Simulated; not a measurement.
# V2Rb2Br6, PBE: a self-consistent calculation at fixed positions

Program: an electronic-structure code (development build), plane waves with its own PAW datasets. The cell is strained, with displaced atoms. It was generated, and needn't be a real material.

## Input

Lengths are in Å, energies in eV and positions fractional. Keys for the starting density, mixing and convergence are left out.

```yaml
crystal:
  lattice:
    - [7.246652, -0.035268, 0.012094]
    - [-3.65387, 6.252444, -0.017345]
    - [0.010252, -0.011059, 6.045236]
  atoms:
    - { symbol: V, position: [0.989458, 0.995833, 0.995619] }
    - { symbol: V, position: [0.009766, 0.99645, 0.510231] }
    - { symbol: Rb, position: [0.340237, 0.661125, 0.749592] }
    - { symbol: Rb, position: [0.678186, 0.344597, 0.248631] }
    - { symbol: Br, position: [0.15189, 0.312367, 0.243749] }
    - { symbol: Br, position: [0.828587, 0.158319, 0.7405] }
    - { symbol: Br, position: [0.675536, 0.838368, 0.245378] }
    - { symbol: Br, position: [0.830125, 0.652001, 0.755139] }
    - { symbol: Br, position: [0.180715, 0.83586, 0.250691] }
    - { symbol: Br, position: [0.33871, 0.172947, 0.75223] }
kpoints:
  mp_grid: { grid: [3, 3, 3], shift: [0.5, 0.5, 0.0] }
magnetization:
  spin_polarized: false
scf:
  occupations: { method: fermi_dirac }
  lower_state_search: "off"
hamiltonian:
  pseudopotentials: { kind: paw }
  xc: pbe
basis:
  ecutwfc: 420
```

## Result

- Free energy: -29068.6372 eV per cell, -2906.8637 eV per atom (its zero depends on the PAW datasets)
- Energy extrapolated to zero smearing: -29068.3954 eV per cell
- Valence electrons: 86
- k-points at the start of the run: 14
- Spin: not polarised

Electrons near each atom are the smooth valence density's integral over a sphere (radii in Å: V 1.40, Rb 1.40, Br 1.40). The spheres may overlap, only waves up to 11 Å⁻¹ are summed, and the values aren't ionic charges.

| Atom | Electrons |
|---|---|
| V 1 | 12.15 |
| V 2 | 12.10 |
| Rb 3 | 7.44 |
| Rb 4 | 7.45 |
| Br 5 | 6.19 |
| Br 6 | 6.17 |
| Br 7 | 6.18 |
| Br 8 | 6.15 |
| Br 9 | 6.13 |
| Br 10 | 6.16 |

Long-wave Fourier components of the smooth valence density, as its integral over the cell times exp(-iG·r), in electrons:

| h k l | d, Å | Re | Im |
|---|---|---|---|
| 1 -1 0 | 6.292 | 21.7 | -0.34 |
| 1 0 0 | 6.239 | 21.5 | 0.91 |
| 0 1 0 | 6.235 | 21.4 | -0.01 |
| 0 0 1 | 6.045 | 0.35 | 1.06 |
| 1 -1 1 | 4.370 | -1.87 | 2.32 |
| 1 -1 -1 | 4.349 | 2.76 | -0.18 |
| 0 1 -1 | 4.348 | 1.91 | 0.13 |
| 1 0 1 | 4.344 | 2.26 | 0.98 |
| 1 0 -1 | 4.339 | -2.38 | 1.40 |
| 0 1 1 | 4.332 | -2.35 | 0.30 |
| 2 -1 0 | 3.623 | 21.0 | -0.33 |
| 1 -2 0 | 3.621 | 21.2 | 0.93 |
| 1 1 0 | 3.590 | 21.1 | -1.02 |
| 2 -2 0 | 3.146 | 3.14 | 0.37 |

This state isn't known to be the ground state.
